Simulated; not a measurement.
# Ge3Yb3Ag3, PBE: a self-consistent calculation at fixed positions

Program: an electronic-structure code (development build), plane waves with its own PAW datasets. The cell is strained, with displaced atoms. It was generated, and needn't be a real material.

## Input

Lengths are in Å, energies in eV and positions fractional. Keys for the starting density, mixing and convergence are left out.

```yaml
crystal:
  lattice:
    - [6.729537, 0.090262, -0.144676]
    - [-3.286599, 6.103137, 0.124179]
    - [-0.084903, 0.035129, 4.123602]
  atoms:
    - { symbol: Ge, position: [0.000631, 0.024632, 0.008516] }
    - { symbol: Yb, position: [0.579232, 0.995069, 0.95908] }
    - { symbol: Yb, position: [0.457165, 0.47125, 0.993274] }
    - { symbol: Yb, position: [0.062692, 0.628628, 0.020646] }
    - { symbol: Ge, position: [0.308773, 0.651759, 0.471309] }
    - { symbol: Ge, position: [0.67628, 0.337722, 0.496501] }
    - { symbol: Ag, position: [0.22812, 0.976947, 0.53332] }
    - { symbol: Ag, position: [0.745333, 0.767396, 0.50627] }
    - { symbol: Ag, position: [0.031476, 0.261407, 0.46523] }
kpoints:
  mp_grid: { grid: [3, 3, 5], shift: [0.0, 0.0, 0.5] }
magnetization:
  spin_polarized: false
scf:
  occupations: { method: fermi_dirac }
  lower_state_search: "off"
hamiltonian:
  pseudopotentials: { kind: paw }
  xc: pbe
basis:
  ecutwfc: 420
```

## Result

- Free energy: -77043.8312 eV per cell, -8560.4257 eV per atom (its zero depends on the PAW datasets)
- Energy extrapolated to zero smearing: -77043.6311 eV per cell
- Valence electrons: 171
- k-points at the start of the run: 23
- Spin: not polarised

Electrons near each atom are the smooth valence density's integral over a sphere (radii in Å: Ge 1.40, Yb 1.40, Ag 1.40). The spheres may overlap, only waves up to 11 Å⁻¹ are summed, and the values aren't ionic charges.

| Atom | Electrons |
|---|---|
| Ge 1 | 13.16 |
| Yb 2 | 22.19 |
| Yb 3 | 22.15 |
| Yb 4 | 22.29 |
| Ge 5 | 13.51 |
| Ge 6 | 13.00 |
| Ag 7 | 18.31 |
| Ag 8 | 18.24 |
| Ag 9 | 18.33 |

Long-wave Fourier components of the smooth valence density, as its integral over the cell times exp(-iG·r), in electrons:

| h k l | d, Å | Re | Im |
|---|---|---|---|
| 0 1 0 | 6.146 | 1.51 | 12.4 |
| 1 0 0 | 5.966 | 1.18 | -7.40 |
| 1 -1 0 | 5.833 | 0.86 | 7.95 |
| 0 0 1 | 4.120 | 0.96 | 0.78 |
| 1 1 0 | 3.541 | 11.3 | 6.78 |
| 1 -2 0 | 3.458 | -8.16 | 4.13 |
| 0 1 1 | 3.451 | -5.60 | 15.9 |
| 1 -1 -1 | 3.440 | -11.0 | 3.53 |
| 1 0 -1 | 3.437 | -9.00 | 8.34 |
| 0 1 -1 | 3.395 | -3.49 | -2.42 |
| 2 -1 0 | 3.362 | -5.66 | 5.92 |
| 1 0 1 | 3.345 | -14.2 | -9.82 |
| 1 -1 1 | 3.296 | -2.93 | 2.90 |
| 0 2 0 | 3.073 | 20.1 | -5.01 |

This state isn't known to be the ground state.
